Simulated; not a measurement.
# Cr2S2, PBE: a self-consistent calculation at fixed positions

Program: an electronic-structure code (development build), plane waves with its own PAW datasets. The cell is a known structure type with other elements put in, at an estimated volume. It was generated, and needn't be a real material.

## Input

Lengths are in Å, energies in eV and positions fractional. Keys for the starting density, mixing and convergence are left out.

```yaml
crystal:
  lattice:
    - [1.890119, 3.273779, 0.0]
    - [-1.890119, 3.273779, 0.0]
    - [0.0, 0.0, 6.183679]
  atoms:
    - { symbol: Cr, position: [0.66667, 0.66666, 0.0], spin: 2.69, spin_axis: [0.0, 0.0, 1.0] }
    - { symbol: Cr, position: [0.33334, 0.33333, 0.5], spin: 2.69, spin_axis: [0.45973, 0.0, -0.88806] }
    - { symbol: S, position: [0.66667, 0.66666, 0.375] }
    - { symbol: S, position: [0.33334, 0.33333, 0.875] }
kpoints:
  mp_grid: { grid: [6, 6, 3], shift: [0.0, 0.0, 0.5] }
magnetization:
  noncollinear: true
  spin_orbit: false
scf:
  occupations: { method: fermi_dirac }
hamiltonian:
  pseudopotentials: { kind: paw }
  xc: pbe
basis:
  ecutwfc: 420
```

## Result

The moments were held by a constraint that the input above leaves out: spin_locking {"lock_directions": true}.

- Free energy: -8560.9541 eV per cell, -2140.2385 eV per atom (its zero depends on the PAW datasets)
- Energy extrapolated to zero smearing: -8560.8929 eV per cell
- Valence electrons: 40
- k-points at the start of the run: 14
- Spin: spinor wavefunctions
- Total spin moment of the cell: about (1.6, 0.0, 0.4) μB

Electrons near each atom are the smooth valence density's integral over a sphere (radii in Å: Cr 1.40, S 1.32). The spheres may overlap, only waves up to 11 Å⁻¹ are summed, and the values aren't ionic charges. The spin moments are the program's own, under a smooth weight round each atom that overlaps its neighbours', so an atom can show some of a neighbour's spin and they needn't add up to the total.

| Atom | Electrons | Spin moment (x, y, z), μB |
|---|---|---|
| Cr 1 | 13.41 | 0.00, 0.00, 2.89 |
| Cr 2 | 13.41 | 1.33, 0.00, -2.56 |
| S 3 | 5.61 | 0.04, 0.00, -0.05 |
| S 4 | 5.61 | 0.01, 0.00, 0.06 |

Long-wave Fourier components of the smooth valence density, as the integral over the cell of the density times exp(-iG·r), in electrons:

| h k l | d, Å | Re | Im |
|---|---|---|---|
| 0 1 0 | 3.274 | -12.9 | 0.00 |
| 1 0 0 | 3.274 | -12.9 | 0.00 |
| 1 1 0 | 3.274 | -12.9 | 0.00 |
| 0 0 2 | 3.092 | 19.1 | 5.57 |
| 0 1 1 | 2.893 | 3.04 | 12.8 |
| 0 1 -1 | 2.893 | -3.04 | 12.8 |
| 1 0 1 | 2.893 | 3.04 | 12.8 |
| 1 0 -1 | 2.893 | -3.04 | 12.8 |
| 1 1 1 | 2.893 | -3.04 | -12.8 |
| 1 1 -1 | 2.893 | 3.04 | -12.8 |
| 0 1 2 | 2.248 | -7.53 | -1.28 |
| 0 1 -2 | 2.248 | -7.53 | 1.28 |
| 1 0 2 | 2.248 | -7.53 | -1.28 |
| 1 0 -2 | 2.248 | -7.53 | 1.28 |
